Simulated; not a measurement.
# Si2CaCu2, a composed functional: a self-consistent calculation at fixed positions

Program: an electronic-structure code (development build), plane waves with its own PAW datasets. The cell is strained, with displaced atoms. It was generated, and needn't be a real material.

## Input

Lengths are in Å, energies in eV and positions fractional. Keys for the starting density, mixing and convergence are left out.

```yaml
crystal:
  lattice:
    - [-0.011888, 3.877732, 0.00813]
    - [3.941931, -0.011888, 0.010335]
    - [1.952231, 1.92286, -4.899611]
  atoms:
    - { symbol: Si, position: [0.370843, 0.361499, 0.243808] }
    - { symbol: Si, position: [0.63567, 0.625777, 0.754913] }
    - { symbol: Ca, position: [0.991745, 0.994392, 0.002498] }
    - { symbol: Cu, position: [0.747268, 0.245236, 0.487591], spin: 1.0 }
    - { symbol: Cu, position: [0.246775, 0.743519, 0.508686], spin: 1.0 }
kpoints:
  mp_grid: { grid: [3, 3, 2], shift: [0, 0, 0] }
magnetization:
  spin_polarized: true
scf:
  occupations: { method: gaussian, width: 0.0849 }
hamiltonian:
  pseudopotentials: { kind: paw }
  xc:
    exchange: pbe
    correlation: pbe
    exx: { coeff: 0.316, omega: 0.325 }
basis:
  ecutwfc: 420
```

## Result

The hybrid ran on the mesh above. Its free energy and density were then corrected to a 5×5×4 mesh, by adding the change that a PBE run showed between the two meshes.

- Free energy: -16340.0178 eV per cell, -3268.0036 eV per atom (its zero depends on the PAW datasets)
- Valence electrons: 56
- k-points at the start of the run: 10
- Spin: collinear
- Total spin moment of the cell: about 0.1 μB

Electrons near each atom are the smooth valence density's integral over a sphere (radii in Å: Si 1.40, Ca 1.40, Cu 1.40). The spheres may overlap, only waves up to 11 Å⁻¹ are summed, and the values aren't ionic charges. The spin moments are the program's own, from other spheres that don't overlap.

| Atom | Electrons | Spin moment, μB |
|---|---|---|
| Si 1 | 3.68 | 0.01 |
| Si 2 | 3.66 | 0.01 |
| Ca 3 | 8.60 | 0.01 |
| Cu 4 | 19.04 | 0.01 |
| Cu 5 | 19.04 | 0.01 |

Long-wave Fourier components of the smooth valence density, as its integral over the cell times exp(-iG·r), in electrons:

| h k l | d, Å | Re | Im |
|---|---|---|---|
| 0 0 1 | 4.909 | -26.1 | -0.52 |
| 0 1 0 | 3.665 | 4.04 | 0.13 |
| 0 1 1 | 3.651 | 1.98 | -0.08 |
| 1 0 0 | 3.612 | 4.27 | 0.39 |
| 1 0 1 | 3.601 | 5.96 | 0.34 |
| 1 -1 0 | 2.773 | -21.3 | 0.45 |
| 1 1 1 | 2.756 | -21.2 | -1.44 |
| 0 1 -1 | 2.524 | 7.47 | 0.32 |
| 0 1 2 | 2.511 | 8.79 | 0.25 |
| 1 0 -1 | 2.506 | 3.65 | 0.28 |
| 1 0 2 | 2.496 | 1.86 | -0.07 |
| 0 0 2 | 2.454 | 29.6 | 0.46 |
| 1 -1 1 | 2.415 | 30.5 | -0.12 |
| 1 -1 -1 | 2.413 | 30.5 | -0.59 |

This state isn't known to be the ground state.
